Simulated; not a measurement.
# NGeCa3, a composed functional: a self-consistent calculation at fixed positions

Program: an electronic-structure code (development build), plane waves with its own PAW datasets. The cell is a known structure type with other elements put in, at an estimated volume. It was generated, and needn't be a real material.

## Input

Lengths are in Å, energies in eV and positions fractional. Keys for the starting density, mixing and convergence are left out.

```yaml
crystal:
  lattice:
    - [4.824769, 0.0, 0.0]
    - [0.0, 4.824769, 0.0]
    - [0.0, 0.0, 4.824769]
  atoms:
    - { symbol: "N", position: [0.0, 0.0, 0.0] }
    - { symbol: Ge, position: [0.5, 0.5, 0.5] }
    - { symbol: Ca, position: [0.0, 0.5, 0.5] }
    - { symbol: Ca, position: [0.5, 0.0, 0.5] }
    - { symbol: Ca, position: [0.5, 0.5, 0.0] }
kpoints:
  mp_grid: { grid: [4, 4, 4], shift: [0.0, 0.0, 0.0] }
magnetization:
  spin_polarized: false
scf:
  occupations: { method: cold, width: 0.1867 }
  lower_state_search: "off"
hamiltonian:
  pseudopotentials: { kind: paw }
  xc: { exchange: { slater: 0.68, pbe: 0.32 }, correlation: pbesol }
basis:
  ecutwfc: 420
```

## Result

- Free energy: -9918.5769 eV per cell, -1983.7154 eV per atom (its zero depends on the PAW datasets)
- Energy extrapolated to zero smearing: -9918.6128 eV per cell
- Valence electrons: 49
- k-points at the start of the run: 10
- Spin: not polarised

Electrons near each atom are the smooth valence density's integral over a sphere (radii in Å: N 1.02, Ge 1.40, Ca 1.40). The spheres may overlap, only waves up to 11 Å⁻¹ are summed, and the values aren't ionic charges.

| Atom | Electrons |
|---|---|
| N 1 | 4.23 |
| Ge 2 | 13.83 |
| Ca 3 | 8.78 |
| Ca 4 | 8.78 |
| Ca 5 | 8.78 |

Long-wave Fourier components of the smooth valence density, as its integral over the cell times exp(-iG·r), in electrons:

| h k l | d, Å | Re | Im |
|---|---|---|---|
| 0 0 1 | 4.825 | -15.2 | 0.00 |
| 0 1 0 | 4.825 | -15.2 | 0.00 |
| 1 0 0 | 4.825 | -15.2 | 0.00 |
| 0 1 1 | 3.412 | 8.20 | 0.00 |
| 0 1 -1 | 3.412 | 8.20 | 0.00 |
| 1 0 1 | 3.412 | 8.20 | 0.00 |
| 1 0 -1 | 3.412 | 8.20 | 0.00 |
| 1 1 0 | 3.412 | 8.20 | 0.00 |
| 1 -1 0 | 3.412 | 8.20 | 0.00 |
| 1 1 1 | 2.786 | 9.57 | 0.00 |
| 1 1 -1 | 2.786 | 9.57 | 0.00 |
| 1 -1 1 | 2.786 | 9.57 | 0.00 |
| 1 -1 -1 | 2.786 | 9.57 | 0.00 |
| 0 0 2 | 2.412 | 24.6 | 0.00 |

This state isn't known to be the ground state.
